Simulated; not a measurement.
# Ca4Bi2, a composed functional: a self-consistent calculation at fixed positions

Program: an electronic-structure code (development build), plane waves with its own PAW datasets. The cell matches entry 9008354 of the Crystallography Open Database, at 0.991 times its volume per atom.

## Input

Lengths are in Å, energies in eV and positions fractional. Keys for the starting density, mixing and convergence are left out.

```yaml
crystal:
  lattice:
    - [0.0, 4.705417, 0.0]
    - [4.705417, 0.0, 0.0]
    - [2.352709, 2.352709, -8.24445]
  atoms:
    - { symbol: Ca, position: [0.5, 0.0, 0.0] }
    - { symbol: Ca, position: [0.0, 0.5, 0.0] }
    - { symbol: Ca, position: [0.334, 0.334, 0.332] }
    - { symbol: Ca, position: [0.666, 0.666, 0.668] }
    - { symbol: Bi, position: [0.14, 0.14, 0.72] }
    - { symbol: Bi, position: [0.86, 0.86, 0.28] }
kpoints:
  mp_grid: { grid: [3, 3, 1], shift: [0, 0, 0] }
magnetization:
  spin_polarized: false
scf:
  occupations: { method: fermi_dirac }
hamiltonian:
  pseudopotentials: { kind: paw }
  xc:
    exchange: pbe
    correlation: pbe
    exx: { coeff: 0.467, omega: 0.254 }
basis:
  ecutwfc: 420
```

## Result

The hybrid ran on the mesh above. Its free energy and density were then corrected to a 4×4×3 mesh, by adding the change that a PBE run showed between the two meshes.

- Free energy: -32086.0842 eV per cell, -5347.6807 eV per atom (its zero depends on the PAW datasets)
- Valence electrons: 70
- k-points at the start of the run: 4
- Spin: not polarised

Electrons near each atom are the smooth valence density's integral over a sphere (radii in Å: Ca 1.40, Bi 1.40). The spheres may overlap, only waves up to 11 Å⁻¹ are summed, and the values aren't ionic charges.

| Atom | Electrons |
|---|---|
| Ca 1 | 8.44 |
| Ca 2 | 8.44 |
| Ca 3 | 8.33 |
| Ca 4 | 8.33 |
| Bi 5 | 13.08 |
| Bi 6 | 13.08 |

Long-wave Fourier components of the smooth valence density, as its integral over the cell times exp(-iG·r), in electrons:

| h k l | d, Å | Re | Im |
|---|---|---|---|
| 0 0 1 | 8.245 | 4.07 | 0.00 |
| 0 1 0 | 4.525 | 6.80 | 0.00 |
| 0 1 1 | 4.525 | 6.80 | 0.00 |
| 1 0 0 | 4.525 | 6.80 | 0.00 |
| 1 0 1 | 4.525 | 6.80 | 0.00 |
| 0 0 2 | 4.122 | -12.8 | 0.00 |
| 0 1 2 | 3.574 | -4.11 | 0.00 |
| 0 1 -1 | 3.574 | -4.12 | 0.00 |
| 1 0 2 | 3.574 | -4.11 | 0.00 |
| 1 0 -1 | 3.574 | -4.12 | 0.00 |
| 1 1 1 | 3.327 | 17.8 | 0.00 |
| 1 -1 0 | 3.327 | 17.8 | 0.00 |
| 1 1 0 | 3.085 | -19.9 | 0.00 |
| 1 1 2 | 3.085 | -19.9 | 0.00 |

This state isn't known to be the ground state.
